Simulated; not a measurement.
# Cd2F4, r2SCAN: a self-consistent calculation at fixed positions

Program: an electronic-structure code (development build), plane waves with its own PAW datasets. The cell is a known structure type with other elements put in, at an estimated volume, with no exact symmetry. It was generated, and needn't be a real material.

## Input

Lengths are in Å, energies in eV and positions fractional. Keys for the starting density, mixing and convergence are left out.

```yaml
crystal:
  lattice:
    - [5.10348912, -0.0158676, -0.01039909]
    - [-0.0158676, 5.07654803, -0.00874419]
    - [-0.00692771, -0.00582578, 3.38492401]
  atoms:
    - { symbol: Cd, position: [0.006508, 0.99593, 0.028506] }
    - { symbol: Cd, position: [0.505595, 0.476122, 0.498492] }
    - { symbol: F, position: [0.307371, 0.299974, 0.04059] }
    - { symbol: F, position: [0.197182, 0.81508, 0.526215] }
    - { symbol: F, position: [0.709839, 0.700076, 0.987469] }
    - { symbol: F, position: [0.7895, 0.187909, 0.490595] }
kpoints:
  mp_grid: { grid: [4, 4, 5], shift: [0.0, 0.0, 0.0] }
magnetization:
  spin_polarized: false
scf:
  occupations: { method: fermi_dirac, width: 0.0817 }
  lower_state_search: "off"
hamiltonian:
  pseudopotentials: { kind: paw }
  xc: r2scan
basis:
  ecutwfc: 500
```

## Result

- Free energy: -19778.0974 eV per cell, -3296.3496 eV per atom (its zero depends on the PAW datasets)
- Energy extrapolated to zero smearing: -19778.0974 eV per cell
- Valence electrons: 68
- k-points at the start of the run: 42
- Spin: not polarised

Electrons near each atom are the smooth valence density's integral over a sphere (radii in Å: Cd 1.40, F 0.96). The spheres may overlap, only waves up to 11 Å⁻¹ are summed, and the values aren't ionic charges.

| Atom | Electrons |
|---|---|
| Cd 1 | 18.76 |
| Cd 2 | 18.74 |
| F 3 | 6.77 |
| F 4 | 6.75 |
| F 5 | 6.74 |
| F 6 | 6.77 |

Long-wave Fourier components of the smooth valence density, as its integral over the cell times exp(-iG·r), in electrons:

| h k l | d, Å | Re | Im |
|---|---|---|---|
| 1 0 0 | 5.103 | -0.20 | 0.29 |
| 0 1 0 | 5.077 | 1.25 | -2.10 |
| 1 -1 0 | 3.610 | 32.2 | -4.85 |
| 1 1 0 | 3.588 | 31.7 | 2.37 |
| 0 0 1 | 3.385 | -0.35 | -3.10 |
| 1 0 -1 | 2.826 | 20.1 | 0.76 |
| 0 1 -1 | 2.821 | 20.9 | 4.17 |
| 1 0 1 | 2.816 | 18.8 | -2.44 |
| 0 1 1 | 2.812 | 15.4 | 0.83 |
| 2 0 0 | 2.552 | 7.52 | -1.63 |
| 0 2 0 | 2.538 | 8.40 | 4.27 |
| 1 -1 -1 | 2.470 | 16.5 | 4.60 |
| 1 -1 1 | 2.469 | 17.6 | -2.17 |
| 1 1 -1 | 2.469 | -18.6 | -0.46 |

This state isn't known to be the ground state.
